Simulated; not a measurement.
# Ru8Te15Se, r2SCAN: a self-consistent calculation at fixed positions

Program: an electronic-structure code (development build), plane waves with its own PAW datasets. The cell is a crystal's, with a point defect. It was generated, and needn't be a real material.

## Input

Lengths are in Å, energies in eV and positions fractional. Keys for the starting density, mixing and convergence are left out.

```yaml
crystal:
  lattice:
    - [12.679071, -0.10265, 0.022364]
    - [-0.051325, 6.264664, -0.029546]
    - [0.011182, -0.029546, 6.391131]
  atoms:
    - { symbol: Ru, position: [0.002484, 0.010014, 0.990642] }
    - { symbol: Ru, position: [0.503383, 0.98742, 0.980116] }
    - { symbol: Ru, position: [0.263278, 0.990574, 0.501054] }
    - { symbol: Ru, position: [0.760242, 0.976755, 0.498367] }
    - { symbol: Ru, position: [0.244148, 0.506374, 0.02563] }
    - { symbol: Ru, position: [0.757989, 0.508802, 0.996778] }
    - { symbol: Ru, position: [0.007365, 0.51081, 0.491396] }
    - { symbol: Ru, position: [0.513143, 0.488182, 0.467872] }
    - { symbol: Te, position: [0.199417, 0.335383, 0.364884] }
    - { symbol: Se, position: [0.681276, 0.331882, 0.360736] }
    - { symbol: Te, position: [0.06389, 0.647583, 0.887325] }
    - { symbol: Te, position: [0.565901, 0.629115, 0.873045] }
    - { symbol: Te, position: [0.444778, 0.121143, 0.625163] }
    - { symbol: Te, position: [0.948568, 0.111301, 0.646233] }
    - { symbol: Te, position: [0.326627, 0.852685, 0.13383] }
    - { symbol: Te, position: [0.820869, 0.866899, 0.111024] }
    - { symbol: Te, position: [0.330258, 0.621152, 0.637345] }
    - { symbol: Te, position: [0.813459, 0.619372, 0.621035] }
    - { symbol: Te, position: [0.443515, 0.380489, 0.111905] }
    - { symbol: Te, position: [0.950546, 0.378632, 0.141244] }
    - { symbol: Te, position: [0.072008, 0.884309, 0.364089] }
    - { symbol: Te, position: [0.570562, 0.870046, 0.3582] }
    - { symbol: Te, position: [0.188697, 0.127738, 0.884677] }
    - { symbol: Te, position: [0.68063, 0.130469, 0.869643] }
kpoints:
  mp_grid: { grid: [2, 3, 3], shift: [0.5, 0.5, 0.5] }
magnetization:
  spin_polarized: false
scf:
  occupations: { method: fermi_dirac, width: 0.1094 }
  lower_state_search: "off"
hamiltonian:
  pseudopotentials: { kind: paw }
  xc: r2scan
basis:
  ecutwfc: 500
```

## Result

- Free energy: -157531.4967 eV per cell, -6563.8124 eV per atom (its zero depends on the PAW datasets)
- Energy extrapolated to zero smearing: -157531.4367 eV per cell
- Valence electrons: 384
- k-points at the start of the run: 9
- Spin: not polarised

Electrons near each atom are the smooth valence density's integral over a sphere (radii in Å: Ru 1.40, Te 1.40, Se 1.40). The spheres may overlap, only waves up to 11 Å⁻¹ are summed, and the values aren't ionic charges.

| Atom | Electrons |
|---|---|
| Ru 1 | 15.71 |
| Ru 2 | 15.58 |
| Ru 3 | 15.46 |
| Ru 4 | 15.32 |
| Ru 5 | 15.48 |
| Ru 6 | 15.32 |
| Ru 7 | 15.30 |
| Ru 8 | 15.38 |
| Te 9 | 14.30 |
| Se 10 | 15.07 |
| Te 11 | 14.31 |
| Te 12 | 14.31 |
| Te 13 | 14.30 |
| Te 14 | 14.30 |
| Te 15 | 14.30 |
| Te 16 | 14.30 |
| Te 17 | 14.18 |
| Te 18 | 14.21 |
| Te 19 | 14.29 |
| Te 20 | 14.31 |
| Te 21 | 14.26 |
| Te 22 | 14.26 |
| Te 23 | 14.24 |
| Te 24 | 14.24 |

Long-wave Fourier components of the smooth valence density, as its integral over the cell times exp(-iG·r), in electrons:

| h k l | d, Å | Re | Im |
|---|---|---|---|
| 1 0 0 | 12.678 | -2.90 | -0.10 |
| 0 0 1 | 6.391 | 5.68 | -5.57 |
| 2 0 0 | 6.339 | 6.77 | -3.31 |
| 0 1 0 | 6.264 | 4.61 | 3.15 |
| 1 0 1 | 5.715 | -0.45 | -1.12 |
| 1 0 -1 | 5.699 | 6.60 | -1.49 |
| 1 -1 0 | 5.652 | 3.92 | -1.83 |
| 1 1 0 | 5.580 | 0.49 | 0.18 |
| 2 0 1 | 4.508 | -1.26 | 1.22 |
| 0 1 -1 | 4.494 | -0.47 | -3.13 |
| 2 0 -1 | 4.493 | 8.18 | -4.96 |
| 2 -1 0 | 4.492 | 9.61 | -1.46 |
| 0 1 1 | 4.453 | -6.23 | 11.3 |
| 2 1 0 | 4.420 | -8.74 | -1.03 |

This state isn't known to be the ground state.
